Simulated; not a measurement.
# ClLuO4Bi2, PBE: a self-consistent calculation at fixed positions

Program: an electronic-structure code (development build), plane waves with its own PAW datasets. The cell is strained, with displaced atoms. It was generated, and needn't be a real material.

## Input

Lengths are in Å, energies in eV and positions fractional. Keys for the starting density, mixing and convergence are left out.

```yaml
crystal:
  lattice:
    - [3.838885, -0.030865, 0.026697]
    - [-0.030865, 3.841606, -0.178099]
    - [0.06184, -0.412545, 8.768103]
  atoms:
    - { symbol: Cl, position: [0.996154, 0.996711, 0.487469] }
    - { symbol: Lu, position: [0.981785, 0.979619, 0.997219] }
    - { symbol: O, position: [0.526226, 0.03234, 0.868441] }
    - { symbol: O, position: [0.001465, 0.514274, 0.860043] }
    - { symbol: O, position: [0.475767, 0.968836, 0.142079] }
    - { symbol: O, position: [0.035821, 0.513433, 0.150951] }
    - { symbol: Bi, position: [0.423286, 0.51083, 0.729153] }
    - { symbol: Bi, position: [0.52358, 0.476314, 0.296817] }
kpoints:
  mp_grid: { grid: [5, 5, 2], shift: [0.5, 0.5, 0.0] }
magnetization:
  spin_polarized: false
scf:
  occupations: { method: fermi_dirac, width: 0.0111 }
  lower_state_search: "off"
hamiltonian:
  pseudopotentials: { kind: paw }
  xc: pbe
basis:
  ecutwfc: 420
```

## Result

- Free energy: -42879.0553 eV per cell, -5359.8819 eV per atom (its zero depends on the PAW datasets)
- Energy extrapolated to zero smearing: -42879.0553 eV per cell
- Valence electrons: 86
- k-points at the start of the run: 26
- Spin: not polarised

Electrons near each atom are the smooth valence density's integral over a sphere (radii in Å: Cl 1.28, Lu 1.40, O 0.95, Bi 1.40). The spheres may overlap, only waves up to 11 Å⁻¹ are summed, and the values aren't ionic charges.

| Atom | Electrons |
|---|---|
| Cl 1 | 6.21 |
| Lu 2 | 23.22 |
| O 3 | 5.70 |
| O 4 | 5.81 |
| O 5 | 5.65 |
| O 6 | 5.65 |
| Bi 7 | 12.86 |
| Bi 8 | 12.64 |

Long-wave Fourier components of the smooth valence density, as its integral over the cell times exp(-iG·r), in electrons:

| h k l | d, Å | Re | Im |
|---|---|---|---|
| 0 0 1 | 8.739 | 26.2 | -0.21 |
| 0 0 2 | 4.370 | 2.16 | 4.85 |
| 1 0 0 | 3.838 | 5.77 | -1.82 |
| 0 1 0 | 3.829 | 4.54 | 2.64 |
| 0 1 -1 | 3.633 | 19.2 | 3.52 |
| 1 0 1 | 3.531 | 21.0 | 2.27 |
| 1 0 -1 | 3.498 | 14.4 | 0.89 |
| 0 1 1 | 3.393 | 17.8 | 2.61 |
| 0 1 -2 | 3.022 | 33.3 | 3.60 |
| 0 0 3 | 2.913 | 6.83 | -0.52 |
| 1 0 2 | 2.902 | 28.0 | 3.72 |
| 1 0 -2 | 2.865 | 35.3 | 5.82 |
| 0 1 2 | 2.755 | 35.2 | 1.15 |
| 1 -1 0 | 2.731 | 15.2 | 1.67 |

This state isn't known to be the ground state.
